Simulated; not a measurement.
# PbNiF5, r2SCAN with spin-orbit coupling: a self-consistent calculation at fixed positions

Program: an electronic-structure code (development build), plane waves with its own PAW datasets. The cell is a crystal's, with a point defect. It was generated, and needn't be a real material.

## Input

Lengths are in Å, energies in eV and positions fractional. Keys for the starting density, mixing and convergence are left out.

```yaml
crystal:
  lattice:
    - [2.542626, 4.60061, 0.087216]
    - [-2.769803, 4.731771, 0.012093]
    - [0.143015, -3.059433, 4.755916]
  atoms:
    - { symbol: Pb, position: [0.532843, 0.490904, 0.549634] }
    - { symbol: Ni, position: [0.029397, 0.006155, 0.011327] }
    - { symbol: F, position: [0.258424, 0.636434, 0.835264] }
    - { symbol: F, position: [0.854511, 0.263596, 0.7567] }
    - { symbol: F, position: [0.64889, 0.908734, 0.785516] }
    - { symbol: F, position: [0.137309, 0.760402, 0.243452] }
    - { symbol: F, position: [0.393632, 0.107254, 0.233506] }
kpoints:
  mp_grid: { grid: [4, 4, 4], shift: [0.0, 0.5, 0.0] }
magnetization:
  noncollinear: true
  spin_orbit: true
scf:
  occupations: { method: methfessel_paxton, width: 0.0881 }
hamiltonian:
  pseudopotentials: { kind: paw_fr }
  xc: r2scan
basis:
  ecutwfc: 500
```

## Result

- Free energy: -21776.0808 eV per cell, -3110.8687 eV per atom (its zero depends on the PAW datasets)
- Energy extrapolated to zero smearing: -21776.0780 eV per cell
- Valence electrons: 67
- k-points at the start of the run: 32
- Spin: spinor wavefunctions, with every site's spin moment under 0.01 μB

Electrons near each atom are the smooth valence density's integral over a sphere (radii in Å: Pb 1.40, Ni 1.38, F 0.96). The spheres may overlap, only waves up to 11 Å⁻¹ are summed, and the values aren't ionic charges.

| Atom | Electrons |
|---|---|
| Pb 1 | 12.29 |
| Ni 2 | 17.71 |
| F 3 | 6.75 |
| F 4 | 6.85 |
| F 5 | 6.68 |
| F 6 | 6.65 |
| F 7 | 6.69 |

Long-wave Fourier components of the smooth valence density, as its integral over the cell times exp(-iG·r), in electrons:

| h k l | d, Å | Re | Im |
|---|---|---|---|
| 0 0 1 | 4.787 | 11.6 | 7.39 |
| 0 1 0 | 4.459 | 11.5 | 3.28 |
| 1 1 -1 | 4.404 | 3.69 | -5.75 |
| 1 0 0 | 4.353 | 4.22 | -5.83 |
| 0 1 -1 | 3.966 | 21.8 | 10.6 |
| 1 1 0 | 3.950 | 25.9 | 0.96 |
| 1 0 -1 | 3.763 | 35.0 | -3.84 |
| 1 0 1 | 2.860 | 6.63 | -8.24 |
| 0 1 1 | 2.836 | 20.4 | -4.45 |
| 1 1 -2 | 2.814 | 21.8 | -3.47 |
| 1 2 -1 | 2.741 | 3.55 | 6.01 |
| 1 -1 0 | 2.653 | 5.84 | -0.66 |
| 2 1 -1 | 2.625 | 11.5 | -7.31 |
| 1 1 1 | 2.470 | 8.90 | 4.42 |

A later search on this cell and these settings reached a lower state, so the state above isn't the ground state.
